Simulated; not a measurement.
# Na4O8Ga4, r2SCAN: a self-consistent calculation at fixed positions

Program: an electronic-structure code (development build), plane waves with its own PAW datasets. The cell is a slab in vacuum. It was generated, and needn't be a real material.

## Input

Lengths are in Å, energies in eV and positions fractional. Keys for the starting density, mixing and convergence are left out.

```yaml
crystal:
  lattice:
    - [8.984437, 0.0, 0.0]
    - [0.059631, -5.565296, 0.0]
    - [0.0, 0.0, 13.884064]
  atoms:
    - { symbol: Na, position: [0.755158, 0.569282, 0.11683] }
    - { symbol: Na, position: [0.083359, 0.440414, 0.033565] }
    - { symbol: Na, position: [0.246237, 0.935252, 0.115678] }
    - { symbol: Na, position: [0.591325, 0.068346, 0.034639] }
    - { symbol: O, position: [0.923118, 0.382098, 0.220359] }
    - { symbol: O, position: [0.530889, 0.627822, 0.280278] }
    - { symbol: O, position: [0.419547, 0.122255, 0.225407] }
    - { symbol: O, position: [0.032241, 0.879596, 0.283873] }
    - { symbol: O, position: [0.723568, 0.96284, 0.169958] }
    - { symbol: O, position: [0.011287, 0.032351, 0.06277] }
    - { symbol: O, position: [0.233241, 0.542283, 0.168675] }
    - { symbol: O, position: [0.507249, 0.458411, 0.065637] }
    - { symbol: Ga, position: [0.925266, 0.066239, 0.187875] }
    - { symbol: Ga, position: [0.586156, 0.946163, 0.25952] }
    - { symbol: Ga, position: [0.410074, 0.443549, 0.18969] }
    - { symbol: Ga, position: [0.089959, 0.559353, 0.270079] }
kpoints:
  mp_grid: { grid: [2, 3, 1], shift: [0.0, 0.5, 0.0] }
magnetization:
  spin_polarized: false
scf:
  occupations: { method: fermi_dirac }
  lower_state_search: "off"
hamiltonian:
  pseudopotentials: { kind: paw }
  xc: r2scan
basis:
  ecutwfc: 500
```

## Result

- Free energy: -25666.0535 eV per cell, -1604.1283 eV per atom (its zero depends on the PAW datasets)
- Energy extrapolated to zero smearing: -25666.0479 eV per cell
- Valence electrons: 136
- k-points at the start of the run: 4
- Spin: not polarised

Electrons near each atom are the smooth valence density's integral over a sphere (radii in Å: Na 1.40, O 0.95, Ga 1.40). The spheres may overlap, only waves up to 11 Å⁻¹ are summed, and the values aren't ionic charges.

| Atom | Electrons |
|---|---|
| Na 1 | 8.30 |
| Na 2 | 8.20 |
| Na 3 | 8.33 |
| Na 4 | 8.25 |
| O 5 | 5.70 |
| O 6 | 5.64 |
| O 7 | 5.71 |
| O 8 | 5.64 |
| O 9 | 5.77 |
| O 10 | 5.59 |
| O 11 | 5.80 |
| O 12 | 5.58 |
| Ga 13 | 12.94 |
| Ga 14 | 12.96 |
| Ga 15 | 13.36 |
| Ga 16 | 12.42 |

Long-wave Fourier components of the smooth valence density, as its integral over the cell times exp(-iG·r), in electrons:

| h k l | d, Å | Re | Im |
|---|---|---|---|
| 0 0 1 | 13.884 | 53.7 | -103 |
| 1 0 0 | 8.984 | 0.68 | -1.25 |
| 1 0 1 | 7.543 | -1.08 | 0.21 |
| 1 0 -1 | 7.543 | 1.35 | 0.39 |
| 0 0 2 | 6.942 | -43.0 | -53.3 |
| 0 1 0 | 5.565 | 0.03 | 0.09 |
| 1 0 2 | 5.493 | 1.38 | 1.57 |
| 1 0 -2 | 5.493 | 0.46 | 0.46 |
| 0 1 1 | 5.166 | 4.96 | -9.15 |
| 0 1 -1 | 5.166 | -4.14 | -9.06 |
| 1 1 0 | 4.754 | -0.78 | 18.1 |
| 1 -1 0 | 4.708 | -1.54 | 17.9 |
| 0 0 3 | 4.628 | -16.6 | 16.0 |
| 1 1 1 | 4.498 | 18.0 | 3.57 |

This state isn't known to be the ground state.
